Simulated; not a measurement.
# Cs2Tm2P2Te6, PBE: a self-consistent calculation at fixed positions

Program: an electronic-structure code (development build), plane waves with its own PAW datasets. The cell is a known structure type with other elements put in, then strained and with its atoms displaced. It was generated, and needn't be a real material.

## Input

Lengths are in Å, energies in eV and positions fractional. Keys for the starting density, mixing and convergence are left out.

```yaml
crystal:
  lattice:
    - [4.349309, 0.036567, 0.017067]
    - [2.105776, -8.193367, 0.016175]
    - [-0.044769, 0.010641, -11.664805]
  atoms:
    - { symbol: Cs, position: [0.283532, 0.522491, 0.756024] }
    - { symbol: Cs, position: [0.78636, 0.488961, 0.237853] }
    - { symbol: Tm, position: [0.982364, 0.024709, 0.512697] }
    - { symbol: Tm, position: [0.01595, 0.002875, 0.027069] }
    - { symbol: P, position: [0.45282, 0.069709, 0.238473] }
    - { symbol: P, position: [0.512933, 0.90239, 0.776181] }
    - { symbol: Te, position: [0.072829, 0.878449, 0.239188] }
    - { symbol: Te, position: [0.945067, 0.151639, 0.759814] }
    - { symbol: Te, position: [0.338168, 0.230981, 0.446198] }
    - { symbol: Te, position: [0.647495, 0.750953, 0.967924] }
    - { symbol: Te, position: [0.648187, 0.755128, 0.530352] }
    - { symbol: Te, position: [0.41996, 0.225818, 0.030803] }
kpoints:
  mp_grid: { grid: [4, 3, 2], shift: [0.0, 0.0, 0.5] }
magnetization:
  spin_polarized: false
scf:
  occupations: { method: fermi_dirac, width: 0.0133 }
  lower_state_search: "off"
hamiltonian:
  pseudopotentials: { kind: paw }
  xc: pbe
basis:
  ecutwfc: 420
```

## Result

- Free energy: -80561.2961 eV per cell, -6713.4413 eV per atom (its zero depends on the PAW datasets)
- Energy extrapolated to zero smearing: -80561.2822 eV per cell
- Valence electrons: 170
- k-points at the start of the run: 12
- Spin: not polarised

Electrons near each atom are the smooth valence density's integral over a sphere (radii in Å: Cs 1.40, Tm 1.40, P 1.39, Te 1.40). The spheres may overlap, only waves up to 11 Å⁻¹ are summed, and the values aren't ionic charges.

| Atom | Electrons |
|---|---|
| Cs 1 | 6.69 |
| Cs 2 | 6.69 |
| Tm 3 | 20.93 |
| Tm 4 | 21.08 |
| P 5 | 4.25 |
| P 6 | 4.06 |
| Te 7 | 14.21 |
| Te 8 | 14.05 |
| Te 9 | 14.23 |
| Te 10 | 14.19 |
| Te 11 | 14.10 |
| Te 12 | 14.20 |

Long-wave Fourier components of the smooth valence density, as its integral over the cell times exp(-iG·r), in electrons:

| h k l | d, Å | Re | Im |
|---|---|---|---|
| 0 0 1 | 11.665 | 4.27 | -4.03 |
| 0 1 0 | 8.211 | 59.0 | -4.06 |
| 0 1 -1 | 6.720 | -1.65 | 7.62 |
| 0 1 1 | 6.708 | 4.48 | -2.63 |
| 0 0 2 | 5.832 | 40.9 | -6.37 |
| 0 1 -2 | 4.759 | 25.6 | 8.41 |
| 0 1 2 | 4.750 | 33.3 | -9.34 |
| 1 0 0 | 4.221 | 22.0 | 1.55 |
| 1 1 0 | 4.186 | 15.9 | -6.93 |
| 0 2 0 | 4.105 | -1.85 | -11.2 |
| 1 0 -1 | 3.978 | 5.85 | 1.96 |
| 1 0 1 | 3.961 | -13.0 | -1.88 |
| 1 1 -1 | 3.950 | -4.85 | 1.60 |
| 1 1 1 | 3.930 | 12.3 | 3.00 |

This state isn't known to be the ground state.
